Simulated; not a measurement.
# C2H6, r2SCAN: a self-consistent calculation at fixed positions

Program: an electronic-structure code (development build), plane waves with its own PAW datasets. The system is an isolated atom, molecule or cluster in a periodic box.

## Input

Lengths are in Å, energies in eV and positions fractional. Keys for the starting density, mixing and convergence are left out.

```yaml
crystal:
  lattice:
    - [9.992031, 0.0, 0.0]
    - [0.0, 9.035665, 0.0]
    - [0.0, 0.0, 9.81526]
  atoms:
    - { symbol: C, position: [0.538225053, 0.483304316, 0.565462409] }
    - { symbol: C, position: [0.459034142, 0.506024986, 0.427217603] }
    - { symbol: H, position: [0.639648987, 0.487902659, 0.536578078] }
    - { symbol: H, position: [0.512202278, 0.58824583, 0.633159117] }
    - { symbol: H, position: [0.502894155, 0.398491813, 0.607224683] }
    - { symbol: H, position: [0.360351013, 0.524368052, 0.446800092] }
    - { symbol: H, position: [0.474021261, 0.418527638, 0.366840883] }
    - { symbol: H, position: [0.498357202, 0.601508187, 0.374325344] }
kpoints:
  mp_grid: { grid: [1, 1, 1], shift: [0.0, 0.0, 0.0] }
magnetization:
  spin_polarized: false
scf:
  occupations: { method: fixed }
  lower_state_search: "off"
hamiltonian:
  pseudopotentials: { kind: paw }
  xc: r2scan
basis:
  ecutwfc: 500
```

## Result

- Free energy: -599.6064 eV per cell, -74.9508 eV per atom (its zero depends on the PAW datasets)
- Valence electrons: 14
- k-points at the start of the run: 1
- Spin: not polarised

Electrons near each atom are the smooth valence density's integral over a sphere (radii in Å: C 1.06, H 0.66). The spheres may overlap, only waves up to 11 Å⁻¹ are summed, and the values aren't ionic charges.

| Atom | Electrons |
|---|---|
| C 1 | 4.68 |
| C 2 | 4.77 |
| H 3 | 0.93 |
| H 4 | 0.78 |
| H 5 | 1.10 |
| H 6 | 0.98 |
| H 7 | 1.01 |
| H 8 | 0.90 |

Long-wave Fourier components of the smooth valence density, as its integral over the cell times exp(-iG·r), in electrons:

| h k l | d, Å | Re | Im |
|---|---|---|---|
| 1 0 0 | 9.992 | -12.5 | -0.13 |
| 0 0 1 | 9.815 | -11.5 | -0.33 |
| 0 1 0 | 9.036 | -12.6 | -0.14 |
| 1 0 1 | 7.002 | 8.76 | 0.34 |
| 1 0 -1 | 7.002 | 11.5 | -0.21 |
| 1 1 0 | 6.702 | 11.4 | 0.26 |
| 1 -1 0 | 6.702 | 11.0 | -0.02 |
| 0 1 1 | 6.648 | 10.7 | 0.49 |
| 0 1 -1 | 6.648 | 10.1 | -0.14 |
| 1 1 1 | 5.535 | -8.39 | -0.47 |
| 1 1 -1 | 5.535 | -10.4 | 0.00 |
| 1 -1 1 | 5.535 | -7.43 | -0.17 |
| 1 -1 -1 | 5.535 | -10.5 | 0.40 |
| 2 0 0 | 4.996 | 8.90 | 0.23 |

This state isn't known to be the ground state.
